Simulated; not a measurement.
# Ga3Dy, a composed functional: a self-consistent calculation at fixed positions

Program: an electronic-structure code (development build), plane waves with its own PAW datasets. The cell matches entry 1524226 of the Crystallography Open Database, at 0.980 times its volume per atom.

## Input

Lengths are in Å, energies in eV and positions fractional. Keys for the starting density, mixing and convergence are left out.

```yaml
crystal:
  lattice:
    - [4.24172781, 0.0, 0.0]
    - [0.0, 4.24172781, 0.0]
    - [0.0, 0.0, 4.24172781]
  atoms:
    - { symbol: Ga, position: [0.0, 0.5, 0.5] }
    - { symbol: Ga, position: [0.5, 0.0, 0.5] }
    - { symbol: Ga, position: [0.5, 0.5, 0.0] }
    - { symbol: Dy, position: [0.0, 0.0, 0.0] }
kpoints:
  mp_grid: { grid: [4, 4, 4], shift: [0.0, 0.0, 0.0] }
magnetization:
  spin_polarized: false
scf:
  occupations: { method: fermi_dirac, width: 0.0116 }
  lower_state_search: "off"
hamiltonian:
  pseudopotentials: { kind: paw }
  xc: { exchange: b88, correlation: pbe }
basis:
  ecutwfc: 420
```

## Result

- Free energy: -22012.3914 eV per cell, -5503.0979 eV per atom (its zero depends on the PAW datasets)
- Energy extrapolated to zero smearing: -22012.3790 eV per cell
- Valence electrons: 59
- k-points at the start of the run: 10
- Spin: not polarised

Electrons near each atom are the smooth valence density's integral over a sphere (radii in Å: Ga 1.40, Dy 1.40). The spheres may overlap, only waves up to 11 Å⁻¹ are summed, and the values aren't ionic charges.

| Atom | Electrons |
|---|---|
| Ga 1 | 11.93 |
| Ga 2 | 11.93 |
| Ga 3 | 11.93 |
| Dy 4 | 17.95 |

Long-wave Fourier components of the smooth valence density, as its integral over the cell times exp(-iG·r), in electrons:

| h k l | d, Å | Re | Im |
|---|---|---|---|
| 0 0 1 | 4.242 | 4.90 | 0.00 |
| 0 1 0 | 4.242 | 4.90 | 0.00 |
| 1 0 0 | 4.242 | 4.90 | 0.00 |
| 0 1 1 | 2.999 | 3.52 | 0.00 |
| 0 1 -1 | 2.999 | 3.52 | 0.00 |
| 1 0 1 | 2.999 | 3.52 | 0.00 |
| 1 0 -1 | 2.999 | 3.52 | 0.00 |
| 1 1 0 | 2.999 | 3.52 | 0.00 |
| 1 -1 0 | 2.999 | 3.52 | 0.00 |
| 1 1 1 | 2.449 | 34.7 | 0.00 |
| 1 1 -1 | 2.449 | 34.7 | 0.00 |
| 1 -1 1 | 2.449 | 34.7 | 0.00 |
| 1 -1 -1 | 2.449 | 34.7 | 0.00 |
| 0 0 2 | 2.121 | 31.0 | 0.00 |

A later search on this cell and these settings reached a state 2.1 meV per atom lower, so the state above isn't the ground state.
